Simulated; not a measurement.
# In4Au12, PBE: a self-consistent calculation at fixed positions

Program: an electronic-structure code (development build), plane waves with its own PAW datasets. The cell is disordered. It was generated, and needn't be a real material.

## Input

Lengths are in Å, energies in eV and positions fractional. Keys for the starting density, mixing and convergence are left out.

```yaml
crystal:
  lattice:
    - [7.921545, 1.161251, -0.933325]
    - [-0.993263, 6.892694, 0.185798]
    - [1.044172, -1.502739, 5.321168]
  atoms:
    - { symbol: In, position: [0.283743, 0.149933, 0.523871] }
    - { symbol: In, position: [0.51712, 0.534807, 0.879522] }
    - { symbol: In, position: [0.425502, 0.280352, 0.149548] }
    - { symbol: In, position: [0.858849, 0.909169, 0.791862] }
    - { symbol: Au, position: [0.167187, 0.751181, 0.656452] }
    - { symbol: Au, position: [0.035549, 0.893932, 0.249192] }
    - { symbol: Au, position: [0.633696, 0.159298, 0.675092] }
    - { symbol: Au, position: [0.185938, 0.480802, 0.906097] }
    - { symbol: Au, position: [0.718068, 0.575181, 0.508854] }
    - { symbol: Au, position: [0.849812, 0.557655, 0.945597] }
    - { symbol: Au, position: [0.760948, 0.246131, 0.13561] }
    - { symbol: Au, position: [0.137507, 0.116906, 0.953144] }
    - { symbol: Au, position: [0.954636, 0.229474, 0.60111] }
    - { symbol: Au, position: [0.018344, 0.474907, 0.315337] }
    - { symbol: Au, position: [0.365389, 0.887119, 0.080716] }
    - { symbol: Au, position: [0.469683, 0.820844, 0.498748] }
kpoints:
  mp_grid: { grid: [3, 3, 4], shift: [0.0, 0.0, 0.0] }
magnetization:
  spin_polarized: false
scf:
  occupations: { method: fermi_dirac }
  lower_state_search: "off"
hamiltonian:
  pseudopotentials: { kind: paw }
  xc: pbe
basis:
  ecutwfc: 420
```

## Result

- Free energy: -180180.0775 eV per cell, -11261.2548 eV per atom (its zero depends on the PAW datasets)
- Energy extrapolated to zero smearing: -180179.9998 eV per cell
- Valence electrons: 280
- k-points at the start of the run: 19
- Spin: not polarised

Electrons near each atom are the smooth valence density's integral over a sphere (radii in Å: In 1.40, Au 1.40). The spheres may overlap, only waves up to 11 Å⁻¹ are summed, and the values aren't ionic charges.

| Atom | Electrons |
|---|---|
| In 1 | 11.68 |
| In 2 | 11.66 |
| In 3 | 11.63 |
| In 4 | 11.64 |
| Au 5 | 18.02 |
| Au 6 | 17.88 |
| Au 7 | 17.96 |
| Au 8 | 18.07 |
| Au 9 | 18.01 |
| Au 10 | 18.00 |
| Au 11 | 17.97 |
| Au 12 | 18.16 |
| Au 13 | 18.05 |
| Au 14 | 18.06 |
| Au 15 | 18.01 |
| Au 16 | 17.96 |

Long-wave Fourier components of the smooth valence density, as its integral over the cell times exp(-iG·r), in electrons:

| h k l | d, Å | Re | Im |
|---|---|---|---|
| 1 0 0 | 8.055 | 28.7 | -6.60 |
| 0 1 0 | 6.716 | -3.61 | -8.26 |
| 0 0 1 | 5.422 | 7.15 | 16.9 |
| 1 1 0 | 5.181 | 7.33 | -30.7 |
| 1 -1 0 | 5.136 | -27.5 | -17.0 |
| 0 1 -1 | 4.903 | -5.93 | -10.4 |
| 1 0 1 | 4.574 | 1.73 | -17.3 |
| 1 0 -1 | 4.426 | 11.3 | -10.3 |
| 1 -1 1 | 4.237 | -6.77 | 1.01 |
| 1 1 -1 | 4.141 | 16.1 | 7.66 |
| 2 0 0 | 4.028 | 1.91 | -4.92 |
| 0 1 1 | 3.759 | -10.7 | -13.7 |
| 2 1 0 | 3.468 | 0.96 | 16.0 |
| 1 1 1 | 3.445 | -5.17 | 18.2 |

This state isn't known to be the ground state.
